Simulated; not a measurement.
# Rh4Ga12, PBEsol: a self-consistent calculation at fixed positions

Program: an electronic-structure code (development build), plane waves with its own PAW datasets. The cell is a known structure type with other elements put in, at an estimated volume. It was generated, and needn't be a real material.

## Input

Lengths are in Å, energies in eV and positions fractional. Keys for the starting density, mixing and convergence are left out.

```yaml
crystal:
  lattice:
    - [6.292367, 0.0, 0.0]
    - [0.0, 6.292367, 0.0]
    - [0.0, 0.0, 6.292367]
  atoms:
    - { symbol: Rh, position: [0.353, 0.147, 0.25] }
    - { symbol: Rh, position: [0.147, 0.647, 0.75] }
    - { symbol: Rh, position: [0.647, 0.853, 0.25] }
    - { symbol: Rh, position: [0.853, 0.353, 0.75] }
    - { symbol: Ga, position: [0.0, 0.0, 0.25] }
    - { symbol: Ga, position: [0.0, 0.0, 0.75] }
    - { symbol: Ga, position: [0.5, 0.5, 0.75] }
    - { symbol: Ga, position: [0.5, 0.5, 0.25] }
    - { symbol: Ga, position: [0.153, 0.347, 0.0] }
    - { symbol: Ga, position: [0.347, 0.847, 0.0] }
    - { symbol: Ga, position: [0.847, 0.653, 0.0] }
    - { symbol: Ga, position: [0.653, 0.153, 0.0] }
    - { symbol: Ga, position: [0.347, 0.847, 0.5] }
    - { symbol: Ga, position: [0.153, 0.347, 0.5] }
    - { symbol: Ga, position: [0.653, 0.153, 0.5] }
    - { symbol: Ga, position: [0.847, 0.653, 0.5] }
kpoints:
  mp_grid: { grid: [3, 3, 3], shift: [0.5, 0.5, 0.5] }
magnetization:
  spin_polarized: false
scf:
  occupations: { method: fermi_dirac }
  lower_state_search: "off"
hamiltonian:
  pseudopotentials: { kind: paw }
  xc: pbesol
basis:
  ecutwfc: 420
```

## Result

- Free energy: -70279.2400 eV per cell, -4392.4525 eV per atom (its zero depends on the PAW datasets)
- Energy extrapolated to zero smearing: -70279.1778 eV per cell
- Valence electrons: 224
- k-points at the start of the run: 6
- Spin: not polarised

Electrons near each atom are the smooth valence density's integral over a sphere (radii in Å: Rh 1.40, Ga 1.40). The spheres may overlap, only waves up to 11 Å⁻¹ are summed, and the values aren't ionic charges.

| Atom | Electrons |
|---|---|
| Rh 1 | 16.90 |
| Rh 2 | 16.90 |
| Rh 3 | 16.90 |
| Rh 4 | 16.90 |
| Ga 5 | 12.20 |
| Ga 6 | 12.20 |
| Ga 7 | 12.20 |
| Ga 8 | 12.20 |
| Ga 9 | 12.30 |
| Ga 10 | 12.30 |
| Ga 11 | 12.30 |
| Ga 12 | 12.30 |
| Ga 13 | 12.30 |
| Ga 14 | 12.30 |
| Ga 15 | 12.30 |
| Ga 16 | 12.30 |

Long-wave Fourier components of the smooth valence density, as its integral over the cell times exp(-iG·r), in electrons:

| h k l | d, Å | Re | Im |
|---|---|---|---|
| 0 1 1 | 4.449 | 0.00 | -32.9 |
| 0 1 -1 | 4.449 | 0.00 | 32.9 |
| 1 0 1 | 4.449 | 0.00 | 32.9 |
| 1 0 -1 | 4.449 | 0.00 | -32.9 |
| 1 1 0 | 4.449 | -5.08 | 0.00 |
| 1 -1 0 | 4.449 | -5.08 | 0.00 |
| 1 1 1 | 3.633 | 0.00 | 31.4 |
| 1 1 -1 | 3.633 | 0.00 | -31.4 |
| 1 -1 1 | 3.633 | 0.00 | -31.4 |
| 1 -1 -1 | 3.633 | 0.00 | 31.4 |
| 0 0 2 | 3.146 | -7.37 | 0.00 |
| 0 2 0 | 3.146 | -0.81 | 0.00 |
| 2 0 0 | 3.146 | -0.81 | 0.00 |
| 1 2 0 | 2.814 | 22.6 | 0.00 |

This state isn't known to be the ground state.
